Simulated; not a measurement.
# Fe2F4, r2SCAN: a self-consistent calculation at fixed positions

Program: an electronic-structure code (development build), plane waves with its own PAW datasets. The cell is a known structure type with other elements put in, at an estimated volume. It was generated, and needn't be a real material.

## Input

Lengths are in Å, energies in eV and positions fractional. Keys for the starting density, mixing and convergence are left out.

```yaml
crystal:
  lattice:
    - [4.84245568, 0.0, 0.0]
    - [0.0, 4.84245568, 0.0]
    - [0.0, 0.0, 3.18319636]
  atoms:
    - { symbol: Fe, position: [0.0, 0.0, 0.0], spin: 4.0 }
    - { symbol: Fe, position: [0.5, 0.5, 0.5], spin: -4.0 }
    - { symbol: F, position: [0.304, 0.304, 0.0] }
    - { symbol: F, position: [0.696, 0.696, 0.0] }
    - { symbol: F, position: [0.804, 0.196, 0.5] }
    - { symbol: F, position: [0.196, 0.804, 0.5] }
kpoints:
  mp_grid: { grid: [4, 4, 6], shift: [0.5, 0.5, 0.5] }
magnetization:
  spin_polarized: true
scf:
  occupations: { method: fermi_dirac }
hamiltonian:
  pseudopotentials: { kind: paw }
  xc: r2scan
basis:
  ecutwfc: 500
```

## Result

- Free energy: -12213.2880 eV per cell, -2035.5480 eV per atom (its zero depends on the PAW datasets)
- Energy extrapolated to zero smearing: -12213.2846 eV per cell
- Valence electrons: 60
- k-points at the start of the run: 18
- Spin: collinear
- Total spin moment of the cell: about 0.0 μB

Electrons near each atom are the smooth valence density's integral over a sphere (radii in Å: Fe 1.40, F 0.96). The spheres may overlap, only waves up to 11 Å⁻¹ are summed, and the values aren't ionic charges. The spin moments are the program's own, from other spheres that don't overlap.

| Atom | Electrons | Spin moment, μB |
|---|---|---|
| Fe 1 | 15.29 | 3.47 |
| Fe 2 | 15.29 | -3.47 |
| F 3 | 6.76 | -0.02 |
| F 4 | 6.76 | -0.02 |
| F 5 | 6.76 | 0.02 |
| F 6 | 6.76 | 0.02 |

Long-wave Fourier components of the smooth valence density, as its integral over the cell times exp(-iG·r), in electrons:

| h k l | d, Å | Re | Im |
|---|---|---|---|
| 1 1 0 | 3.424 | 26.6 | 0.00 |
| 1 -1 0 | 3.424 | 26.6 | 0.00 |
| 0 1 1 | 2.660 | 14.3 | 0.00 |
| 0 1 -1 | 2.660 | 14.3 | 0.00 |
| 1 0 1 | 2.660 | 14.3 | 0.00 |
| 1 0 -1 | 2.660 | 14.3 | 0.00 |
| 0 2 0 | 2.421 | 5.04 | 0.00 |
| 2 0 0 | 2.421 | 5.04 | 0.00 |
| 1 1 1 | 2.331 | -16.4 | 0.00 |
| 1 1 -1 | 2.331 | -16.4 | 0.00 |
| 1 -1 1 | 2.331 | 16.4 | 0.00 |
| 1 -1 -1 | 2.331 | 16.4 | 0.00 |
| 1 2 0 | 2.166 | 10.5 | 0.00 |
| 1 -2 0 | 2.166 | -10.5 | 0.00 |

This state isn't known to be the ground state.
